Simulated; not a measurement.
# Bi2Mg2Ba, PBEsol: a self-consistent calculation at fixed positions

Program: an electronic-structure code (development build), plane waves with its own PAW datasets. The cell matches entry 7221204 of the Crystallography Open Database, at 1.038 times its volume per atom.

## Input

Lengths are in Å, energies in eV and positions fractional. Keys for the starting density, mixing and convergence are left out.

```yaml
crystal:
  lattice:
    - [2.46075, 4.262141, 0.0]
    - [-2.46075, 4.262141, 0.0]
    - [0.0, 0.0, 8.32402]
  atoms:
    - { symbol: Bi, position: [0.3333, 0.3334, 0.2641] }
    - { symbol: Bi, position: [0.6667, 0.6666, 0.7359] }
    - { symbol: Mg, position: [0.3333, 0.3334, 0.6274] }
    - { symbol: Mg, position: [0.6667, 0.6666, 0.3726] }
    - { symbol: Ba, position: [0.0, 0.0, 0.0] }
kpoints:
  mp_grid: { grid: [4, 4, 2], shift: [0.0, 0.0, 0.5] }
magnetization:
  spin_polarized: false
scf:
  occupations: { method: fermi_dirac, width: 0.0473 }
  lower_state_search: "off"
hamiltonian:
  pseudopotentials: { kind: paw }
  xc: pbesol
basis:
  ecutwfc: 420
```

## Result

- Free energy: -34173.8547 eV per cell, -6834.7709 eV per atom (its zero depends on the PAW datasets)
- Energy extrapolated to zero smearing: -34173.8547 eV per cell
- Valence electrons: 60
- k-points at the start of the run: 10
- Spin: not polarised

Electrons near each atom are the smooth valence density's integral over a sphere (radii in Å: Bi 1.40, Mg 1.40, Ba 1.40). The spheres may overlap, only waves up to 11 Å⁻¹ are summed, and the values aren't ionic charges.

| Atom | Electrons |
|---|---|
| Bi 1 | 13.02 |
| Bi 2 | 13.02 |
| Mg 3 | 8.80 |
| Mg 4 | 8.80 |
| Ba 5 | 7.34 |

Long-wave Fourier components of the smooth valence density, as its integral over the cell times exp(-iG·r), in electrons:

| h k l | d, Å | Re | Im |
|---|---|---|---|
| 0 0 1 | 8.324 | -7.05 | 0.00 |
| 0 1 0 | 4.262 | -13.3 | 0.00 |
| 1 1 0 | 4.262 | -13.3 | 0.00 |
| 1 0 0 | 4.262 | -13.3 | 0.00 |
| 0 0 2 | 4.162 | -15.9 | 0.00 |
| 0 1 1 | 3.794 | 3.64 | 0.00 |
| 0 1 -1 | 3.794 | 18.6 | 0.00 |
| 1 0 1 | 3.794 | 3.63 | 0.00 |
| 1 0 -1 | 3.794 | 18.6 | 0.00 |
| 1 1 1 | 3.794 | 18.6 | 0.00 |
| 1 1 -1 | 3.794 | 3.63 | 0.00 |
| 0 1 2 | 2.978 | 1.53 | 0.00 |
| 0 1 -2 | 2.978 | 21.1 | 0.00 |
| 1 0 2 | 2.978 | 1.52 | 0.00 |

This state isn't known to be the ground state.
